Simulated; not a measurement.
# BaTiO3, RPBE: a self-consistent calculation at fixed positions

Program: an electronic-structure code (development build), plane waves with its own PAW datasets. The cell is strained, with displaced atoms. It was generated, and needn't be a real material.

## Input

Lengths are in Å, energies in eV and positions fractional. Keys for the starting density, mixing and convergence are left out.

```yaml
crystal:
  lattice:
    - [3.8908, 0.010728, 0.015062]
    - [0.021593, 3.819319, -0.00032]
    - [0.025957, 0.010305, 3.82731]
  atoms:
    - { symbol: Ba, position: [0.993703, 0.9938, 0.992575] }
    - { symbol: Ti, position: [0.49283, 0.48521, 0.495544] }
    - { symbol: O, position: [0.519448, 0.535566, 0.018371] }
    - { symbol: O, position: [0.015565, 0.497983, 0.527582] }
    - { symbol: O, position: [0.534383, 0.013135, 0.519425] }
kpoints:
  mp_grid: { grid: [5, 5, 5], shift: [0.0, 0.0, 0.0] }
magnetization:
  spin_polarized: false
scf:
  occupations: { method: tetrahedron }
  lower_state_search: "off"
hamiltonian:
  pseudopotentials: { kind: paw }
  xc: rpbe
basis:
  ecutwfc: 420
```

## Result

- Free energy: -10177.4391 eV per cell, -2035.4878 eV per atom (its zero depends on the PAW datasets)
- Valence electrons: 40
- k-points at the start of the run: 63
- Spin: not polarised

Electrons near each atom are the smooth valence density's integral over a sphere (radii in Å: Ba 1.40, Ti 1.40, O 0.95). The spheres may overlap, only waves up to 11 Å⁻¹ are summed, and the values aren't ionic charges.

| Atom | Electrons |
|---|---|
| Ba 1 | 7.58 |
| Ti 2 | 12.52 |
| O 3 | 5.81 |
| O 4 | 5.80 |
| O 5 | 5.82 |

Long-wave Fourier components of the smooth valence density, as its integral over the cell times exp(-iG·r), in electrons:

| h k l | d, Å | Re | Im |
|---|---|---|---|
| 1 0 0 | 3.890 | -8.37 | 1.03 |
| 0 0 1 | 3.827 | -8.42 | 0.90 |
| 0 1 0 | 3.819 | -8.36 | 0.04 |
| 1 0 1 | 2.743 | 5.33 | 1.50 |
| 1 1 0 | 2.737 | 5.18 | 1.35 |
| 1 -1 0 | 2.714 | 5.25 | 1.14 |
| 1 0 -1 | 2.714 | 5.21 | -0.59 |
| 0 1 1 | 2.707 | 5.43 | 2.66 |
| 0 1 -1 | 2.700 | 5.11 | 1.48 |
| 1 1 1 | 2.236 | 5.98 | -4.68 |
| 1 -1 1 | 2.220 | 6.37 | -1.75 |
| 1 1 -1 | 2.216 | 6.48 | -1.67 |
| 1 -1 -1 | 2.208 | 6.48 | 1.29 |
| 2 0 0 | 1.945 | 13.8 | -2.09 |

This state isn't known to be the ground state.
